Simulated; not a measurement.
# SZr, PBE: a self-consistent calculation at fixed positions

Program: an electronic-structure code (development build), plane waves with its own PAW datasets. The cell is a known structure type with other elements put in, at an estimated volume. It was generated, and needn't be a real material.

## Input

Lengths are in Å, energies in eV and positions fractional. Keys for the starting density, mixing and convergence are left out.

```yaml
crystal:
  lattice:
    - [0.0, 2.551999, 2.551999]
    - [2.551999, 0.0, 2.551999]
    - [2.551999, 2.551999, 0.0]
  atoms:
    - { symbol: S, position: [0.5, 0.5, 0.5] }
    - { symbol: Zr, position: [0.0, 0.0, 0.0] }
kpoints:
  mp_grid: { grid: [6, 6, 6], shift: [0.0, 0.0, 0.0] }
magnetization:
  spin_polarized: false
scf:
  occupations: { method: fermi_dirac }
  lower_state_search: "off"
hamiltonian:
  pseudopotentials: { kind: paw }
  xc: pbe
basis:
  ecutwfc: 420
```

## Result

- Free energy: -5088.5820 eV per cell, -2544.2910 eV per atom (its zero depends on the PAW datasets)
- Energy extrapolated to zero smearing: -5088.5572 eV per cell
- Valence electrons: 18
- k-points at the start of the run: 16
- Spin: not polarised

Electrons near each atom are the smooth valence density's integral over a sphere (radii in Å: S 1.32, Zr 1.40). The spheres may overlap, only waves up to 11 Å⁻¹ are summed, and the values aren't ionic charges.

| Atom | Electrons |
|---|---|
| S 1 | 5.79 |
| Zr 2 | 10.30 |

Long-wave Fourier components of the smooth valence density, as its integral over the cell times exp(-iG·r), in electrons:

| h k l | d, Å | Re | Im |
|---|---|---|---|
| 0 1 0 | 2.947 | 3.25 | 0.00 |
| 1 0 0 | 2.947 | 3.25 | 0.00 |
| 1 1 1 | 2.947 | 3.25 | 0.00 |
| 0 0 1 | 2.947 | 3.25 | 0.00 |
| 0 1 1 | 2.552 | 6.68 | 0.00 |
| 1 0 1 | 2.552 | 6.68 | 0.00 |
| 1 1 0 | 2.552 | 6.68 | 0.00 |
| 1 -1 0 | 1.804 | 2.96 | 0.00 |
| 1 2 1 | 1.804 | 2.96 | 0.00 |
| 2 1 1 | 1.804 | 2.96 | 0.00 |
| 0 1 -1 | 1.804 | 2.96 | 0.00 |
| 1 0 -1 | 1.804 | 2.96 | 0.00 |
| 1 1 2 | 1.804 | 2.96 | 0.00 |
| 0 2 1 | 1.539 | 1.56 | 0.00 |

This state isn't known to be the ground state.
